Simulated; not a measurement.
# Rh2B6, r2SCAN: a self-consistent calculation at fixed positions

Program: an electronic-structure code (development build), plane waves with its own PAW datasets. The cell is a known structure type with other elements put in, at an estimated volume. It was generated, and needn't be a real material.

## Input

Lengths are in Å, energies in eV and positions fractional. Keys for the starting density, mixing and convergence are left out.

```yaml
crystal:
  lattice:
    - [2.516394, 0.0, 0.0]
    - [1.258197, -3.591167, 0.0]
    - [0.0, 0.0, -6.6272]
  atoms:
    - { symbol: Rh, position: [0.2357, 0.5286, 0.636] }
    - { symbol: Rh, position: [0.7643, 0.4714, 0.136] }
    - { symbol: B, position: [0.636, 0.728, 0.419] }
    - { symbol: B, position: [0.364, 0.272, 0.919] }
    - { symbol: B, position: [0.9507, 0.0986, 0.642] }
    - { symbol: B, position: [0.0493, 0.9014, 0.142] }
    - { symbol: B, position: [0.6329, 0.7342, 0.841] }
    - { symbol: B, position: [0.3671, 0.2658, 0.341] }
kpoints:
  mp_grid: { grid: [7, 5, 3], shift: [0.0, 0.5, 0.5] }
magnetization:
  spin_polarized: false
scf:
  occupations: { method: gaussian, width: 0.0767 }
  lower_state_search: "off"
hamiltonian:
  pseudopotentials: { kind: paw }
  xc: r2scan
basis:
  ecutwfc: 500
```

## Result

- Free energy: -13761.6022 eV per cell, -1720.2003 eV per atom (its zero depends on the PAW datasets)
- Energy extrapolated to zero smearing: -13761.5955 eV per cell
- Valence electrons: 52
- k-points at the start of the run: 36
- Spin: not polarised

Electrons near each atom are the smooth valence density's integral over a sphere (radii in Å: Rh 1.40, B 1.15). The spheres may overlap, only waves up to 11 Å⁻¹ are summed, and the values aren't ionic charges.

| Atom | Electrons |
|---|---|
| Rh 1 | 18.13 |
| Rh 2 | 18.13 |
| B 3 | 3.27 |
| B 4 | 3.27 |
| B 5 | 3.21 |
| B 6 | 3.21 |
| B 7 | 3.32 |
| B 8 | 3.32 |

Long-wave Fourier components of the smooth valence density, as its integral over the cell times exp(-iG·r), in electrons:

| h k l | d, Å | Re | Im |
|---|---|---|---|
| 0 1 0 | 3.591 | -21.9 | 0.00 |
| 0 0 2 | 3.314 | -3.49 | -20.3 |
| 0 1 1 | 3.157 | -2.77 | -2.54 |
| 0 1 -1 | 3.157 | 2.77 | -2.54 |
| 0 1 2 | 2.435 | 2.03 | 15.3 |
| 0 1 -2 | 2.435 | 2.03 | -15.3 |
| 1 0 0 | 2.375 | 0.73 | 0.00 |
| 1 1 0 | 2.375 | 0.73 | 0.00 |
| 1 0 1 | 2.236 | 11.1 | 9.60 |
| 1 0 -1 | 2.236 | -11.1 | 9.60 |
| 1 1 1 | 2.236 | -11.1 | -9.61 |
| 1 1 -1 | 2.236 | 11.1 | -9.61 |
| 1 0 2 | 1.930 | -0.38 | -2.91 |
| 1 0 -2 | 1.930 | -0.38 | 2.91 |

This state isn't known to be the ground state.
